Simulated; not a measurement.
# NH, PBE: a self-consistent calculation at fixed positions

Program: an electronic-structure code (development build), plane waves with its own PAW datasets. The system is an isolated atom, molecule or cluster in a periodic box.

## Input

Lengths are in Å, energies in eV and positions fractional. Keys for the starting density, mixing and convergence are left out.

```yaml
crystal:
  lattice:
    - [11.219766, 0.0, 0.0]
    - [0.0, 11.743968, 0.0]
    - [0.0, 0.0, 12.089587]
  atoms:
    - { symbol: "N", position: [0.49758138, 0.478497678, 0.536660892], spin: 2.0 }
    - { symbol: H, position: [0.50241862, 0.521502322, 0.463339108], spin: 0.0 }
kpoints:
  mp_grid: { grid: [1, 1, 1], shift: [0.0, 0.0, 0.0] }
magnetization:
  spin_polarized: true
scf:
  occupations: { method: fermi_dirac }
hamiltonian:
  pseudopotentials: { kind: paw }
  xc: pbe
basis:
  ecutwfc: 420
```

## Result

- Free energy: -396.1579 eV per cell, -198.0790 eV per atom (its zero depends on the PAW datasets)
- Energy extrapolated to zero smearing: -396.1579 eV per cell
- Valence electrons: 6
- k-points at the start of the run: 1
- Spin: collinear
- Total spin moment of the cell: about 2.0 μB

Electrons near each atom are the smooth valence density's integral over a sphere (radii in Å: N 1.02, H 0.66). The spheres may overlap, only waves up to 11 Å⁻¹ are summed, and the values aren't ionic charges. The spin moments are the program's own, from other spheres that don't overlap.

| Atom | Electrons | Spin moment, μB |
|---|---|---|
| N 1 | 4.49 | 0.49 |
| H 2 | 0.97 | -0.01 |

Long-wave Fourier components of the smooth valence density, as its integral over the cell times exp(-iG·r), in electrons:

| h k l | d, Å | Re | Im |
|---|---|---|---|
| 0 0 1 | 12.090 | -5.65 | 1.02 |
| 0 1 0 | 11.744 | -5.75 | -0.60 |
| 1 0 0 | 11.220 | -5.80 | -0.07 |
| 0 1 1 | 8.424 | 5.62 | -0.41 |
| 0 1 -1 | 8.424 | 5.24 | 1.53 |
| 1 0 1 | 8.224 | 5.49 | -0.92 |
| 1 0 -1 | 8.224 | 5.44 | 1.04 |
| 1 1 0 | 8.113 | 5.55 | 0.64 |
| 1 -1 0 | 8.113 | 5.58 | -0.51 |
| 1 1 1 | 6.736 | -5.44 | 0.33 |
| 1 1 -1 | 6.736 | -5.03 | -1.53 |
| 1 -1 1 | 6.736 | -5.10 | 1.42 |
| 1 -1 -1 | 6.736 | -5.42 | -0.46 |
| 0 0 2 | 6.045 | 4.73 | -1.78 |

This state isn't known to be the ground state.
